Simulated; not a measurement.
# ErSi2Pt2, r2SCAN: a self-consistent calculation at fixed positions

Program: an electronic-structure code (development build), plane waves with its own PAW datasets. The cell is a known structure type with other elements put in, at an estimated volume. It was generated, and needn't be a real material.

## Input

Lengths are in Å, energies in eV and positions fractional. Keys for the starting density, mixing and convergence are left out.

```yaml
crystal:
  lattice:
    - [0.0, 4.157834, 0.0]
    - [4.157834, 0.0, 0.0]
    - [2.078917, 2.078917, -4.903478]
  atoms:
    - { symbol: Er, position: [0.0, 0.0, 0.0] }
    - { symbol: Si, position: [0.375, 0.375, 0.25] }
    - { symbol: Si, position: [0.625, 0.625, 0.75] }
    - { symbol: Pt, position: [0.75, 0.25, 0.5] }
    - { symbol: Pt, position: [0.25, 0.75, 0.5] }
kpoints:
  mp_grid: { grid: [5, 5, 4], shift: [0.0, 0.0, 0.0] }
magnetization:
  spin_polarized: false
scf:
  occupations: { method: fermi_dirac }
  lower_state_search: standard
hamiltonian:
  pseudopotentials: { kind: paw }
  xc: r2scan
basis:
  ecutwfc: 500
```

## Result

- Free energy: -38453.6188 eV per cell, -7690.7238 eV per atom (its zero depends on the PAW datasets)
- Valence electrons: 66
- Spin: not polarised

Electrons near each atom are the smooth valence density's integral over a sphere (radii in Å: Er 1.40, Si 1.40, Pt 1.40). The spheres may overlap, only waves up to 11 Å⁻¹ are summed, and the values aren't ionic charges.

| Atom | Electrons |
|---|---|
| Er 1 | 19.95 |
| Si 2 | 3.90 |
| Si 3 | 3.90 |
| Pt 4 | 17.34 |
| Pt 5 | 17.34 |

Long-wave Fourier components of the smooth valence density, as its integral over the cell times exp(-iG·r), in electrons:

| h k l | d, Å | Re | Im |
|---|---|---|---|
| 0 0 1 | 4.904 | -11.1 | 0.00 |
| 0 1 0 | 3.828 | 14.0 | 0.00 |
| 0 1 1 | 3.828 | 14.0 | 0.00 |
| 1 0 0 | 3.828 | 14.0 | 0.00 |
| 1 0 1 | 3.828 | 14.0 | 0.00 |
| 1 1 1 | 2.940 | -5.09 | 0.00 |
| 1 -1 0 | 2.940 | -5.09 | 0.00 |
| 0 1 2 | 2.570 | 13.8 | 0.00 |
| 0 1 -1 | 2.570 | 13.8 | 0.00 |
| 1 0 2 | 2.570 | 13.8 | 0.00 |
| 1 0 -1 | 2.570 | 13.8 | 0.00 |
| 1 1 0 | 2.522 | 30.8 | 0.00 |
| 1 1 2 | 2.522 | 30.8 | 0.00 |
| 1 -1 1 | 2.522 | 30.8 | 0.00 |

This state isn't known to be the ground state.
